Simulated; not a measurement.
# Ge2Ag2Ba, PBE: a self-consistent calculation at fixed positions

Program: an electronic-structure code (development build), plane waves with its own PAW datasets. The cell is strained, with displaced atoms. It was generated, and needn't be a real material.

## Input

Lengths are in Å, energies in eV and positions fractional. Keys for the starting density, mixing and convergence are left out.

```yaml
crystal:
  lattice:
    - [-0.004742, 4.508567, 0.000982]
    - [4.611588, -0.004742, 0.008711]
    - [2.293257, 2.250766, -5.202295]
  atoms:
    - { symbol: Ge, position: [0.358118, 0.361718, 0.290118] }
    - { symbol: Ge, position: [0.597369, 0.5644, 0.763363] }
    - { symbol: Ag, position: [0.735309, 0.229024, 0.506144] }
    - { symbol: Ag, position: [0.334291, 0.786155, 0.469697] }
    - { symbol: Ba, position: [0.966813, 0.989767, 0.020854] }
kpoints:
  mp_grid: { grid: [4, 4, 4], shift: [0.0, 0.5, 0.5] }
magnetization:
  spin_polarized: false
scf:
  occupations: { method: cold, width: 0.0695 }
  lower_state_search: "off"
hamiltonian:
  pseudopotentials: { kind: paw }
  xc: pbe
basis:
  ecutwfc: 420
```

## Result

- Free energy: -29721.2384 eV per cell, -5944.2477 eV per atom (its zero depends on the PAW datasets)
- Energy extrapolated to zero smearing: -29721.2381 eV per cell
- Valence electrons: 76
- k-points at the start of the run: 32
- Spin: not polarised

Electrons near each atom are the smooth valence density's integral over a sphere (radii in Å: Ge 1.40, Ag 1.40, Ba 1.40). The spheres may overlap, only waves up to 11 Å⁻¹ are summed, and the values aren't ionic charges.

| Atom | Electrons |
|---|---|
| Ge 1 | 13.12 |
| Ge 2 | 12.96 |
| Ag 3 | 18.29 |
| Ag 4 | 18.34 |
| Ba 5 | 7.43 |

Long-wave Fourier components of the smooth valence density, as its integral over the cell times exp(-iG·r), in electrons:

| h k l | d, Å | Re | Im |
|---|---|---|---|
| 0 0 1 | 5.207 | -27.8 | -3.01 |
| 0 1 0 | 4.223 | -6.82 | -4.11 |
| 0 1 1 | 4.211 | -8.38 | -1.19 |
| 1 0 0 | 4.138 | -20.0 | 0.85 |
| 1 0 1 | 4.137 | -2.72 | -0.02 |
| 1 -1 0 | 3.227 | -2.20 | 3.19 |
| 1 1 1 | 3.220 | -1.39 | 9.15 |
| 0 1 -1 | 2.779 | 7.22 | 6.16 |
| 0 1 2 | 2.768 | 18.0 | -2.39 |
| 1 0 -1 | 2.751 | 25.0 | 2.21 |
| 1 0 2 | 2.750 | 15.9 | -2.99 |
| 1 -1 1 | 2.746 | 26.8 | -2.36 |
| 1 1 0 | 2.743 | 25.8 | -3.50 |
| 1 -1 -1 | 2.740 | 21.2 | -5.07 |

This state isn't known to be the ground state.
